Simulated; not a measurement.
# ReNb, a composed functional: a self-consistent calculation at fixed positions

Program: an electronic-structure code (development build), plane waves with its own PAW datasets. The cell is a known structure type with other elements put in, then strained and with its atoms displaced. It was generated, and needn't be a real material.

## Input

Lengths are in Å, energies in eV and positions fractional. Keys for the starting density, mixing and convergence are left out.

```yaml
crystal:
  lattice:
    - [3.087601, -0.033567, -0.053478]
    - [-0.033567, 3.105886, 0.00749]
    - [-0.053478, 0.00749, 3.10407]
  atoms:
    - { symbol: Re, position: [0.947629, 0.973587, 0.008707] }
    - { symbol: Nb, position: [0.453756, 0.515999, 0.463747] }
kpoints:
  mp_grid: { grid: [6, 6, 6], shift: [0.0, 0.0, 0.5] }
magnetization:
  spin_polarized: false
scf:
  occupations: { method: fermi_dirac, width: 0.1052 }
  lower_state_search: "off"
hamiltonian:
  pseudopotentials: { kind: paw }
  xc: { exchange: { pbe: 0.89, b88: 0.11 }, correlation: lda }
basis:
  ecutwfc: 420
```

## Result

- Free energy: -15558.3686 eV per cell, -7779.1843 eV per atom (its zero depends on the PAW datasets)
- Energy extrapolated to zero smearing: -15558.3537 eV per cell
- Valence electrons: 28
- k-points at the start of the run: 108
- Spin: not polarised

Electrons near each atom are the smooth valence density's integral over a sphere (radii in Å: Re 1.40, Nb 1.40). The spheres may overlap, only waves up to 11 Å⁻¹ are summed, and the values aren't ionic charges.

| Atom | Electrons |
|---|---|
| Re 1 | 14.14 |
| Nb 2 | 11.96 |

Long-wave Fourier components of the smooth valence density, as its integral over the cell times exp(-iG·r), in electrons:

| h k l | d, Å | Re | Im |
|---|---|---|---|
| 0 1 0 | 3.105 | 1.41 | 2.18 |
| 0 0 1 | 3.103 | 1.66 | -2.12 |
| 1 0 0 | 3.086 | 1.33 | 0.75 |
| 1 0 -1 | 2.227 | 9.64 | 2.35 |
| 1 -1 0 | 2.213 | 9.53 | 2.59 |
| 0 1 1 | 2.200 | 9.78 | 1.16 |
| 0 1 -1 | 2.190 | 9.38 | -0.23 |
| 1 1 0 | 2.166 | 8.84 | 3.31 |
| 1 0 1 | 2.151 | 8.69 | 3.51 |
| 1 -1 -1 | 1.826 | 0.63 | 0.31 |
| 1 1 -1 | 1.794 | 0.13 | 1.97 |
| 1 -1 1 | 1.778 | 1.15 | -1.28 |
| 1 1 1 | 1.758 | 0.54 | 0.32 |
| 0 2 0 | 1.553 | 4.26 | 0.40 |

This state isn't known to be the ground state.
